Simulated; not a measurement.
# C3Cl3H3, PBE: a self-consistent calculation at fixed positions

Program: an electronic-structure code (development build), plane waves with its own PAW datasets. The system is an isolated atom, molecule or cluster in a periodic box.

## Input

Lengths are in Å, energies in eV and positions fractional. Keys for the starting density, mixing and convergence are left out.

```yaml
crystal:
  lattice:
    - [12.23612, 0.0, 0.0]
    - [0.0, 13.186623, 0.0]
    - [0.0, 0.0, 13.047816]
  atoms:
    - { symbol: C, position: [0.540664017, 0.477166289, 0.544715104], spin: 0.0 }
    - { symbol: C, position: [0.577850897, 0.445866087, 0.437575312], spin: -1.0 }
    - { symbol: C, position: [0.5180926, 0.502902915, 0.359258383], spin: 1.0 }
    - { symbol: Cl, position: [0.626514532, 0.411316354, 0.640741617], spin: 0.0 }
    - { symbol: H, position: [0.550423289, 0.553346765, 0.559857729], spin: 0.0 }
    - { symbol: H, position: [0.465525518, 0.453258208, 0.561231061], spin: 0.0 }
    - { symbol: H, position: [0.572367571, 0.366455011, 0.427004225], spin: 0.0 }
    - { symbol: Cl, position: [0.373485468, 0.472565222, 0.36581138], spin: 0.0 }
    - { symbol: Cl, position: [0.534550259, 0.633544989, 0.36357639], spin: 0.0 }
kpoints:
  mp_grid: { grid: [1, 1, 1], shift: [0.0, 0.0, 0.0] }
magnetization:
  spin_polarized: true
scf:
  occupations: { method: fermi_dirac }
hamiltonian:
  pseudopotentials: { kind: paw }
  xc: pbe
basis:
  ecutwfc: 420
```

## Result

- Free energy: -4036.6522 eV per cell, -448.5169 eV per atom (its zero depends on the PAW datasets)
- Energy extrapolated to zero smearing: -4036.6517 eV per cell
- Valence electrons: 36
- k-points at the start of the run: 1
- Spin: collinear
- Total spin moment of the cell: about 0.0 μB

Electrons near each atom are the smooth valence density's integral over a sphere (radii in Å: C 1.06, Cl 1.28, H 0.66). The spheres may overlap, only waves up to 11 Å⁻¹ are summed, and the values aren't ionic charges. The spin moments are the program's own, from other spheres that don't overlap.

| Atom | Electrons | Spin moment, μB |
|---|---|---|
| C 1 | 4.59 | 0.01 |
| C 2 | 4.38 | -0.14 |
| C 3 | 4.11 | 0.27 |
| Cl 4 | 6.27 | 0.00 |
| H 5 | 0.95 | 0.00 |
| H 6 | 1.00 | -0.01 |
| H 7 | 0.91 | 0.00 |
| Cl 8 | 6.27 | -0.01 |
| Cl 9 | 6.36 | 0.04 |

Long-wave Fourier components of the smooth valence density, as its integral over the cell times exp(-iG·r), in electrons:

| h k l | d, Å | Re | Im |
|---|---|---|---|
| 0 1 0 | 13.187 | -30.7 | -2.19 |
| 0 0 1 | 13.048 | -25.5 | -7.96 |
| 1 0 0 | 12.236 | -29.6 | 5.25 |
| 0 1 1 | 9.275 | 26.9 | 8.59 |
| 0 1 -1 | 9.275 | 17.0 | -4.59 |
| 1 1 0 | 8.970 | 26.7 | -3.09 |
| 1 -1 0 | 8.970 | 23.6 | -4.40 |
| 1 0 1 | 8.925 | 16.0 | 3.35 |
| 1 0 -1 | 8.925 | 26.4 | -11.5 |
| 1 1 1 | 7.391 | -18.8 | -1.08 |
| 1 1 -1 | 7.391 | -20.0 | 5.25 |
| 1 -1 1 | 7.391 | -8.09 | -4.77 |
| 1 -1 -1 | 7.391 | -26.1 | 12.8 |
| 0 2 0 | 6.593 | 18.7 | 5.41 |

This state isn't known to be the ground state.
